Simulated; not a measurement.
# Al4Li9, a composed functional: a self-consistent calculation at fixed positions

Program: an electronic-structure code (development build), plane waves with its own PAW datasets. The cell is a slab in vacuum. It was generated, and needn't be a real material.

## Input

Lengths are in Å, energies in eV and positions fractional. Keys for the starting density, mixing and convergence are left out.

```yaml
crystal:
  lattice:
    - [4.482488, 0.0, 0.0]
    - [-2.021894, 9.559697, 0.0]
    - [0.0, 0.0, 21.46038988]
  atoms:
    - { symbol: Al, position: [0.920666, 0.788566, 0.53297935] }
    - { symbol: Al, position: [0.238088, 0.2969, 0.43488737] }
    - { symbol: Al, position: [0.492853, 0.847585, 0.46783668] }
    - { symbol: Al, position: [0.663868, 0.338602, 0.48877588] }
    - { symbol: Li, position: [0.003609, 0.049771, 0.48224695] }
    - { symbol: Li, position: [0.97055, 0.83481, 0.3966321] }
    - { symbol: Li, position: [0.19084, 0.303514, 0.57883919] }
    - { symbol: Li, position: [0.251205, 0.563123, 0.5178968] }
    - { symbol: Li, position: [0.806891, 0.61647, 0.4433709] }
    - { symbol: Li, position: [0.453704, 0.801304, 0.60392146] }
    - { symbol: Li, position: [0.749895, 0.558863, 0.59180192] }
    - { symbol: Li, position: [0.537855, 0.084886, 0.57024695] }
    - { symbol: Li, position: [0.577227, 0.113083, 0.39607855] }
kpoints:
  mp_grid: { grid: [4, 2, 1], shift: [0.0, 0.5, 0.0] }
magnetization:
  spin_polarized: false
scf:
  occupations: { method: cold, width: 0.1095 }
  lower_state_search: "off"
hamiltonian:
  pseudopotentials: { kind: paw }
  xc: { exchange: r2scan, correlation: pbesol }
efield:
  axis: 3
  dipole_correction: true
basis:
  ecutwfc: 500
```

## Result

- Free energy: -4016.6280 eV per cell, -308.9714 eV per atom (its zero depends on the PAW datasets)
- Energy extrapolated to zero smearing: -4016.6240 eV per cell
- Valence electrons: 39
- k-points at the start of the run: 4
- Spin: not polarised

Electrons near each atom are the smooth valence density's integral over a sphere (radii in Å: Al 1.40, Li 1.40). The spheres may overlap, only waves up to 11 Å⁻¹ are summed, and the values aren't ionic charges.

| Atom | Electrons |
|---|---|
| Al 1 | 2.05 |
| Al 2 | 2.03 |
| Al 3 | 1.99 |
| Al 4 | 2.09 |
| Li 5 | 2.66 |
| Li 6 | 2.52 |
| Li 7 | 2.44 |
| Li 8 | 2.58 |
| Li 9 | 2.60 |
| Li 10 | 2.51 |
| Li 11 | 2.55 |
| Li 12 | 2.38 |
| Li 13 | 2.46 |

Long-wave Fourier components of the smooth valence density, as its integral over the cell times exp(-iG·r), in electrons:

| h k l | d, Å | Re | Im |
|---|---|---|---|
| 0 0 1 | 21.460 | -34.8 | 0.10 |
| 0 0 2 | 10.730 | 24.0 | -0.19 |
| 0 1 0 | 9.560 | 1.29 | 2.18 |
| 0 1 1 | 8.732 | -1.63 | -3.82 |
| 0 1 -1 | 8.732 | -0.06 | 0.15 |
| 0 0 3 | 7.154 | -10.9 | 0.30 |
| 0 1 2 | 7.138 | 0.81 | 4.04 |
| 0 1 -2 | 7.138 | -1.28 | -2.11 |
| 0 1 3 | 5.728 | 0.77 | -2.82 |
| 0 1 -3 | 5.728 | 1.93 | 2.87 |
| 0 0 4 | 5.365 | 0.05 | -0.35 |
| 0 2 0 | 4.780 | -2.08 | -1.49 |
| 0 1 4 | 4.679 | -2.29 | 0.87 |
| 0 1 -4 | 4.679 | -1.56 | -2.17 |

This state isn't known to be the ground state.
